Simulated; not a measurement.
# CrP2H, PBE: a self-consistent calculation at fixed positions

Program: an electronic-structure code (development build), plane waves with its own PAW datasets. The cell is a known structure type with other elements put in, at an estimated volume. It was generated, and needn't be a real material.

## Input

Lengths are in Å, energies in eV and positions fractional. Keys for the starting density, mixing and convergence are left out.

```yaml
crystal:
  lattice:
    - [3.55402, 0.0, 0.0]
    - [-1.77701, 3.077872, 0.0]
    - [-1.77701, 1.025953, 5.316916]
  atoms:
    - { symbol: Cr, position: [0.0, 0.0, 0.0] }
    - { symbol: P, position: [0.6075, 0.3925, 0.8225] }
    - { symbol: P, position: [0.4246, 0.5754, 0.2738] }
    - { symbol: H, position: [0.4903, 0.5097, 0.4709] }
kpoints:
  mp_grid: { grid: [6, 6, 4], shift: [0.5, 0.5, 0.5] }
magnetization:
  spin_polarized: false
scf:
  occupations: { method: fermi_dirac }
  lower_state_search: "off"
hamiltonian:
  pseudopotentials: { kind: paw }
  xc: pbe
basis:
  ecutwfc: 420
```

## Result

- Free energy: -4900.8665 eV per cell, -1225.2166 eV per atom (its zero depends on the PAW datasets)
- Energy extrapolated to zero smearing: -4900.7990 eV per cell
- Valence electrons: 25
- k-points at the start of the run: 42
- Spin: not polarised

Electrons near each atom are the smooth valence density's integral over a sphere (radii in Å: Cr 1.40, P 1.39, H 0.66). The spheres may overlap, only waves up to 11 Å⁻¹ are summed, and the values aren't ionic charges.

| Atom | Electrons |
|---|---|
| Cr 1 | 13.77 |
| P 2 | 4.75 |
| P 3 | 4.98 |
| H 4 | 1.12 |

Long-wave Fourier components of the smooth valence density, as its integral over the cell times exp(-iG·r), in electrons:

| h k l | d, Å | Re | Im |
|---|---|---|---|
| 0 0 1 | 5.317 | 12.3 | -0.49 |
| 1 0 0 | 3.022 | 5.81 | 0.26 |
| 1 -1 -1 | 3.022 | 5.81 | -0.26 |
| 0 1 0 | 3.022 | 5.81 | -0.26 |
| 1 0 -1 | 2.872 | 11.0 | 0.19 |
| 0 1 1 | 2.872 | 11.0 | -0.19 |
| 1 -1 0 | 2.872 | 11.0 | -0.19 |
| 0 0 2 | 2.659 | 7.01 | 1.71 |
| 1 0 1 | 2.437 | 7.33 | 0.73 |
| 0 1 -1 | 2.437 | 7.33 | -0.73 |
| 1 -1 -2 | 2.437 | 7.33 | -0.73 |
| 0 1 2 | 2.215 | 7.82 | -0.84 |
| 1 0 -2 | 2.215 | 7.82 | 0.84 |
| 1 -1 1 | 2.215 | 7.81 | -0.84 |

This state isn't known to be the ground state.
